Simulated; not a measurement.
# Ge2Sn4Pr4, r2SCAN: a self-consistent calculation at fixed positions

Program: an electronic-structure code (development build), plane waves with its own PAW datasets. The cell is a known structure type with other elements put in, at an estimated volume. It was generated, and needn't be a real material.

## Input

Lengths are in Å, energies in eV and positions fractional. Keys for the starting density, mixing and convergence are left out.

```yaml
crystal:
  lattice:
    - [7.79693, 0.0, 0.0]
    - [0.0, 7.79693, 0.0]
    - [0.0, 0.0, 4.499797]
  atoms:
    - { symbol: Ge, position: [0.0, 0.0, 0.0] }
    - { symbol: Ge, position: [0.5, 0.5, 0.0] }
    - { symbol: Sn, position: [0.38147, 0.88147, 0.0] }
    - { symbol: Sn, position: [0.11853, 0.38147, 0.0] }
    - { symbol: Sn, position: [0.61853, 0.11853, 0.0] }
    - { symbol: Sn, position: [0.88147, 0.61853, 0.0] }
    - { symbol: Pr, position: [0.17917, 0.67917, 0.5] }
    - { symbol: Pr, position: [0.32083, 0.17917, 0.5] }
    - { symbol: Pr, position: [0.82083, 0.32083, 0.5] }
    - { symbol: Pr, position: [0.67917, 0.82083, 0.5] }
kpoints:
  mp_grid: { grid: [3, 3, 4], shift: [0.5, 0.5, 0.5] }
magnetization:
  spin_polarized: false
scf:
  occupations: { method: fermi_dirac }
  lower_state_search: standard
hamiltonian:
  pseudopotentials: { kind: paw }
  xc: r2scan
basis:
  ecutwfc: 500
```

## Result

- Free energy: -60555.0983 eV per cell, -6055.5098 eV per atom (its zero depends on the PAW datasets)
- Energy extrapolated to zero smearing: -60554.4354 eV per cell
- Valence electrons: 136
- k-points at the start of the run: 18 (the crystal's symmetry wasn't imposed)
- Spin: not polarised

Electrons near each atom are the smooth valence density's integral over a sphere (radii in Å: Ge 1.40, Sn 1.40, Pr 1.40). The spheres may overlap, only waves up to 11 Å⁻¹ are summed, and the values aren't ionic charges.

| Atom | Electrons |
|---|---|
| Ge 1 | 12.65 |
| Ge 2 | 12.65 |
| Sn 3 | 12.51 |
| Sn 4 | 12.51 |
| Sn 5 | 12.51 |
| Sn 6 | 12.51 |
| Pr 7 | 10.40 |
| Pr 8 | 10.40 |
| Pr 9 | 10.40 |
| Pr 10 | 10.40 |

Long-wave Fourier components of the smooth valence density, as its integral over the cell times exp(-iG·r), in electrons:

| h k l | d, Å | Re | Im |
|---|---|---|---|
| 1 1 0 | 5.513 | -7.90 | 0.00 |
| 1 -1 0 | 5.513 | -7.90 | 0.00 |
| 0 0 1 | 4.500 | 32.0 | 0.00 |
| 0 2 0 | 3.898 | 6.27 | 0.00 |
| 2 0 0 | 3.898 | 6.27 | 0.00 |
| 1 2 0 | 3.487 | 6.21 | 0.00 |
| 1 -2 0 | 3.487 | -6.21 | 0.00 |
| 2 1 0 | 3.487 | -6.21 | 0.00 |
| 2 -1 0 | 3.487 | 6.21 | 0.00 |
| 1 1 1 | 3.486 | 6.09 | 0.00 |
| 1 1 -1 | 3.486 | 6.09 | 0.00 |
| 1 -1 1 | 3.486 | 6.09 | 0.00 |
| 1 -1 -1 | 3.486 | 6.09 | 0.00 |
| 0 2 1 | 2.946 | 35.2 | 0.00 |

This state isn't known to be the ground state.
